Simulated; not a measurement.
# Cs4Sb2As4, PBE0: a self-consistent calculation at fixed positions

Program: an electronic-structure code (development build), plane waves with its own PAW datasets. The cell is a known structure type with other elements put in, at an estimated volume. It was generated, and needn't be a real material.

## Input

Lengths are in Å, energies in eV and positions fractional. Keys for the starting density, mixing and convergence are left out.

```yaml
crystal:
  lattice:
    - [0.0, 0.0, 7.080895]
    - [7.463302, -3.937621, 3.540447]
    - [7.463302, 3.937621, -3.540447]
  atoms:
    - { symbol: Cs, position: [0.34, 0.0129, 0.6929] }
    - { symbol: Cs, position: [0.66, 0.9871, 0.3071] }
    - { symbol: Cs, position: [0.16, 0.6929, 0.0129] }
    - { symbol: Cs, position: [0.84, 0.3071, 0.9871] }
    - { symbol: Sb, position: [0.25, 0.5, 0.5] }
    - { symbol: Sb, position: [0.75, 0.5, 0.5] }
    - { symbol: As, position: [0.3252, 0.773, 0.4234] }
    - { symbol: As, position: [0.6748, 0.227, 0.5766] }
    - { symbol: As, position: [0.1748, 0.4234, 0.773] }
    - { symbol: As, position: [0.8252, 0.5766, 0.227] }
kpoints:
  mp_grid: { grid: [2, 2, 2], shift: [0, 0, 0] }
magnetization:
  spin_polarized: false
scf:
  occupations: { method: fermi_dirac }
hamiltonian:
  pseudopotentials: { kind: paw }
  xc: pbe0
basis:
  ecutwfc: 420
```

## Result

The hybrid ran on the mesh above. Its free energy and density were then corrected to a 4×3×3 mesh, by adding the change that a PBE run showed between the two meshes.

- Free energy: -55106.3900 eV per cell, -5510.6390 eV per atom (its zero depends on the PAW datasets)
- Valence electrons: 126
- k-points at the start of the run: 5
- Spin: not polarised

Electrons near each atom are the smooth valence density's integral over a sphere (radii in Å: Cs 1.40, Sb 1.40, As 1.40). The spheres may overlap, only waves up to 11 Å⁻¹ are summed, and the values aren't ionic charges.

| Atom | Electrons |
|---|---|
| Cs 1 | 6.68 |
| Cs 2 | 6.68 |
| Cs 3 | 6.68 |
| Cs 4 | 6.68 |
| Sb 5 | 13.09 |
| Sb 6 | 13.09 |
| As 7 | 13.98 |
| As 8 | 13.98 |
| As 9 | 13.98 |
| As 10 | 13.98 |

Long-wave Fourier components of the smooth valence density, as its integral over the cell times exp(-iG·r), in electrons:

| h k l | d, Å | Re | Im |
|---|---|---|---|
| 0 1 1 | 7.463 | 37.6 | 0.00 |
| 0 0 1 | 6.965 | -38.1 | 0.00 |
| 0 1 0 | 6.965 | -38.1 | 0.00 |
| 1 0 -2 | 4.303 | -24.8 | 0.00 |
| 1 1 1 | 4.303 | -24.8 | 0.00 |
| 1 2 0 | 4.303 | 24.8 | 0.00 |
| 1 -1 -1 | 4.303 | 24.8 | 0.00 |
| 0 1 2 | 4.206 | -25.5 | 0.00 |
| 0 2 1 | 4.206 | -25.5 | 0.00 |
| 0 1 -1 | 3.938 | -14.1 | 0.00 |
| 0 2 2 | 3.732 | -29.8 | 0.00 |
| 2 1 -1 | 3.540 | 40.8 | 0.00 |
| 0 0 2 | 3.483 | 12.7 | 0.00 |
| 0 2 0 | 3.483 | 12.7 | 0.00 |

This state isn't known to be the ground state.
